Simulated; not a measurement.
# PbNiF6, PBEsol: a self-consistent calculation at fixed positions

Program: an electronic-structure code (development build), plane waves with its own PAW datasets. The cell is strained, with displaced atoms. It was generated, and needn't be a real material.

## Input

Lengths are in Å, energies in eV and positions fractional. Keys for the starting density, mixing and convergence are left out.

```yaml
crystal:
  lattice:
    - [2.556768, 4.45232, 0.011999]
    - [-2.587597, 4.47012, 0.037031]
    - [-0.012144, -2.948788, 4.630178]
  atoms:
    - { symbol: Pb, position: [0.527832, 0.473528, 0.528543] }
    - { symbol: Ni, position: [0.034836, 0.951729, 0.973429] }
    - { symbol: F, position: [0.214994, 0.633455, 0.754696] }
    - { symbol: F, position: [0.887637, 0.243619, 0.754548] }
    - { symbol: F, position: [0.577355, 0.909645, 0.756399] }
    - { symbol: F, position: [0.742349, 0.385869, 0.223313] }
    - { symbol: F, position: [0.111544, 0.756905, 0.228109] }
    - { symbol: F, position: [0.359536, 0.100952, 0.258686] }
kpoints:
  mp_grid: { grid: [4, 4, 4], shift: [0.5, 0.0, 0.5] }
magnetization:
  spin_polarized: false
scf:
  occupations: { method: fermi_dirac, width: 0.0567 }
  lower_state_search: "off"
hamiltonian:
  pseudopotentials: { kind: paw }
  xc: pbesol
basis:
  ecutwfc: 420
```

## Result

- Free energy: -22357.9041 eV per cell, -2794.7380 eV per atom (its zero depends on the PAW datasets)
- Energy extrapolated to zero smearing: -22357.8807 eV per cell
- Valence electrons: 74
- k-points at the start of the run: 32
- Spin: not polarised

Electrons near each atom are the smooth valence density's integral over a sphere (radii in Å: Pb 1.40, Ni 1.38, F 0.96). The spheres may overlap, only waves up to 11 Å⁻¹ are summed, and the values aren't ionic charges.

| Atom | Electrons |
|---|---|
| Pb 1 | 12.40 |
| Ni 2 | 18.60 |
| F 3 | 6.83 |
| F 4 | 6.80 |
| F 5 | 6.65 |
| F 6 | 6.63 |
| F 7 | 6.66 |
| F 8 | 6.68 |

Long-wave Fourier components of the smooth valence density, as its integral over the cell times exp(-iG·r), in electrons:

| h k l | d, Å | Re | Im |
|---|---|---|---|
| 0 0 1 | 4.646 | 7.54 | 4.38 |
| 0 1 0 | 4.273 | 6.89 | 3.15 |
| 1 1 -1 | 4.235 | 8.61 | -2.05 |
| 1 0 0 | 4.230 | 6.34 | -3.33 |
| 1 1 0 | 3.776 | 27.4 | -0.26 |
| 1 0 -1 | 3.752 | 26.5 | -4.75 |
| 0 1 -1 | 3.739 | 25.0 | 4.70 |
| 0 1 1 | 2.767 | 14.7 | 6.76 |
| 1 0 1 | 2.738 | 16.8 | -2.24 |
| 1 1 -2 | 2.732 | 15.6 | 2.99 |
| 1 2 -1 | 2.582 | 3.77 | 4.50 |
| 1 -1 0 | 2.572 | 0.51 | -10.4 |
| 2 1 -1 | 2.567 | 6.64 | -7.13 |
| 1 1 1 | 2.376 | 5.99 | 3.50 |

This state isn't known to be the ground state.
